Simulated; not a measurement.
# DyAg2, a composed functional: a self-consistent calculation at fixed positions

Program: an electronic-structure code (development build), plane waves with its own PAW datasets. The cell matches entry 1509788 of the Crystallography Open Database, at 0.969 times its volume per atom.

## Input

Lengths are in Å, energies in eV and positions fractional. Keys for the starting density, mixing and convergence are left out.

```yaml
crystal:
  lattice:
    - [-1.82248028, 1.82248028, 4.5465514]
    - [1.82248028, -1.82248028, 4.5465514]
    - [1.82248028, 1.82248028, -4.5465514]
  atoms:
    - { symbol: Dy, position: [0.0, 0.0, 0.0] }
    - { symbol: Ag, position: [0.327, 0.327, 0.0] }
    - { symbol: Ag, position: [0.673, 0.673, 0.0] }
kpoints:
  mp_grid: { grid: [5, 5, 7], shift: [0.5, 0.5, 0.5] }
magnetization:
  spin_polarized: false
scf:
  occupations: { method: fermi_dirac }
  lower_state_search: "off"
hamiltonian:
  pseudopotentials: { kind: paw }
  xc: { exchange: { rpw86: 0.28, slater: 0.72 }, correlation: vwn5 }
basis:
  ecutwfc: 420
```

## Result

- Free energy: -25535.7267 eV per cell, -8511.9089 eV per atom (its zero depends on the PAW datasets)
- Energy extrapolated to zero smearing: -25535.3232 eV per cell
- Valence electrons: 58
- k-points at the start of the run: 54
- Spin: not polarised

Electrons near each atom are the smooth valence density's integral over a sphere (radii in Å: Dy 1.40, Ag 1.40). The spheres may overlap, only waves up to 11 Å⁻¹ are summed, and the values aren't ionic charges.

| Atom | Electrons |
|---|---|
| Dy 1 | 17.99 |
| Ag 2 | 18.18 |
| Ag 3 | 18.18 |

Long-wave Fourier components of the smooth valence density, as its integral over the cell times exp(-iG·r), in electrons:

| h k l | d, Å | Re | Im |
|---|---|---|---|
| 1 1 -1 | 4.547 | -1.94 | 0.00 |
| 0 1 0 | 3.383 | 0.96 | 0.00 |
| 0 1 -1 | 3.383 | 0.96 | 0.00 |
| 1 0 0 | 3.383 | 0.96 | 0.00 |
| 1 0 -1 | 3.383 | 0.96 | 0.00 |
| 0 0 1 | 2.577 | 33.5 | 0.00 |
| 1 -1 0 | 2.577 | 33.5 | 0.00 |
| 1 2 -2 | 2.330 | 30.2 | 0.00 |
| 1 2 -1 | 2.330 | 30.2 | 0.00 |
| 2 1 -2 | 2.330 | 30.2 | 0.00 |
| 2 1 -1 | 2.330 | 30.2 | 0.00 |
| 2 2 -2 | 2.273 | 3.02 | 0.00 |
| 0 2 -1 | 2.242 | -0.93 | 0.00 |
| 1 1 0 | 2.242 | -0.93 | 0.00 |

This state isn't known to be the ground state.
